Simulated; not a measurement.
# Zn3Ti, HSE06: a self-consistent calculation at fixed positions

Program: an electronic-structure code (development build), plane waves with its own PAW datasets. The cell is strained, with displaced atoms. It was generated, and needn't be a real material.

## Input

Lengths are in Å, energies in eV and positions fractional. Keys for the starting density, mixing and convergence are left out.

```yaml
crystal:
  lattice:
    - [3.93413, 0.001386, 0.000847]
    - [0.001386, 3.93529, -0.000623]
    - [0.000847, -0.000623, 3.93111]
  atoms:
    - { symbol: Zn, position: [0.985563, 0.473586, 0.348561] }
    - { symbol: Zn, position: [0.47476, 0.981309, 0.50284] }
    - { symbol: Zn, position: [0.472571, 0.553769, 0.992613] }
    - { symbol: Ti, position: [0.014806, 0.988528, 0.005039] }
kpoints:
  mp_grid: { grid: [3, 3, 3], shift: [0, 0, 0] }
magnetization:
  spin_polarized: false
scf:
  occupations: { method: gaussian, width: 0.1544 }
hamiltonian:
  pseudopotentials: { kind: paw }
  xc: hse06
basis:
  ecutwfc: 420
```

## Result

The hybrid ran on the mesh above. Its free energy and density were then corrected to a 5×5×5 mesh, by adding the change that a PBE run showed between the two meshes.

- Free energy: -12455.1988 eV per cell, -3113.7997 eV per atom (its zero depends on the PAW datasets)
- Valence electrons: 48
- k-points at the start of the run: 14
- Spin: not polarised

Electrons near each atom are the smooth valence density's integral over a sphere (radii in Å: Zn 1.40, Ti 1.40). The spheres may overlap, only waves up to 11 Å⁻¹ are summed, and the values aren't ionic charges.

| Atom | Electrons |
|---|---|
| Zn 1 | 11.64 |
| Zn 2 | 11.43 |
| Zn 3 | 11.60 |
| Ti 4 | 10.95 |

Long-wave Fourier components of the smooth valence density, as its integral over the cell times exp(-iG·r), in electrons:

| h k l | d, Å | Re | Im |
|---|---|---|---|
| 0 1 0 | 3.935 | -0.28 | 3.37 |
| 1 0 0 | 3.934 | -0.69 | -3.13 |
| 0 0 1 | 3.931 | 3.17 | -7.54 |
| 1 1 0 | 2.783 | -0.89 | -5.76 |
| 0 1 -1 | 2.782 | -3.13 | -3.04 |
| 1 0 1 | 2.781 | 2.74 | -8.51 |
| 1 -1 0 | 2.781 | -2.50 | 3.12 |
| 0 1 1 | 2.781 | -5.59 | 9.10 |
| 1 0 -1 | 2.780 | 1.38 | 6.17 |
| 1 1 1 | 2.272 | 21.8 | 7.24 |
| 1 1 -1 | 2.272 | 24.5 | -3.87 |
| 1 -1 1 | 2.271 | 22.9 | 8.22 |
| 1 -1 -1 | 2.270 | 22.4 | -3.17 |
| 0 2 0 | 1.968 | 21.6 | 0.26 |

This state isn't known to be the ground state.
